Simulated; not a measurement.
# Ni4N2, LDA +U: a self-consistent calculation at fixed positions

Program: an electronic-structure code (development build), plane waves with its own PAW datasets. The cell is a known structure type with other elements put in, at an estimated volume. It was generated, and needn't be a real material.

## Input

Lengths are in Å, energies in eV and positions fractional. Keys for the starting density, mixing and convergence are left out.

```yaml
crystal:
  lattice:
    - [4.55979926, 0.0, 0.0]
    - [0.0, 4.55979926, 0.0]
    - [0.0, 0.0, 2.79773217]
  atoms:
    - { symbol: Ni, position: [0.296, 0.296, 0.0] }
    - { symbol: Ni, position: [0.204, 0.796, 0.5] }
    - { symbol: Ni, position: [0.704, 0.704, 0.0] }
    - { symbol: Ni, position: [0.796, 0.204, 0.5] }
    - { symbol: "N", position: [0.0, 0.0, 0.0] }
    - { symbol: "N", position: [0.5, 0.5, 0.5] }
kpoints:
  mp_grid: { grid: [4, 4, 6], shift: [0.0, 0.0, 0.0] }
magnetization:
  spin_polarized: true
scf:
  occupations: { method: fermi_dirac }
hamiltonian:
  pseudopotentials: { kind: paw }
  xc: lda
  hubbard:
    projectors: all-electron-ortho-atomic
    sites:
      - { species: Ni, l: d, u_eff: 1.56 }
      - { species: "N", l: p, u_eff: 0.0 }
    v: [{ species: [Ni, "N"], l: [d, p], v: 1.04, r_cut: 2.291 }]
basis:
  ecutwfc: 420
```

## Result

- Free energy: -23838.2962 eV per cell, -3973.0494 eV per atom (its zero depends on the PAW datasets)
- Energy extrapolated to zero smearing: -23838.2119 eV per cell
- Valence electrons: 82
- k-points at the start of the run: 24
- Spin: collinear, with every site's spin moment under 0.01 μB

Electrons near each atom are the smooth valence density's integral over a sphere (radii in Å: Ni 1.38, N 1.02). The spheres may overlap, only waves up to 11 Å⁻¹ are summed, and the values aren't ionic charges.

| Atom | Electrons |
|---|---|
| Ni 1 | 18.32 |
| Ni 2 | 18.32 |
| Ni 3 | 18.32 |
| Ni 4 | 18.32 |
| N 5 | 5.04 |
| N 6 | 5.04 |

Long-wave Fourier components of the smooth valence density, as its integral over the cell times exp(-iG·r), in electrons:

| h k l | d, Å | Re | Im |
|---|---|---|---|
| 1 1 0 | 3.224 | 11.4 | 0.00 |
| 1 -1 0 | 3.224 | 11.4 | 0.00 |
| 0 1 1 | 2.385 | -8.38 | 0.00 |
| 0 1 -1 | 2.385 | -8.38 | 0.00 |
| 1 0 1 | 2.385 | -8.38 | 0.00 |
| 1 0 -1 | 2.385 | -8.38 | 0.00 |
| 0 2 0 | 2.280 | -33.8 | 0.00 |
| 2 0 0 | 2.280 | -33.8 | 0.00 |
| 1 1 1 | 2.113 | -40.3 | 0.00 |
| 1 1 -1 | 2.113 | -40.3 | 0.00 |
| 1 -1 1 | 2.113 | 40.3 | 0.00 |
| 1 -1 -1 | 2.113 | 40.3 | 0.00 |
| 1 2 0 | 2.039 | 22.4 | 0.00 |
| 1 -2 0 | 2.039 | -22.4 | 0.00 |

This state isn't known to be the ground state.
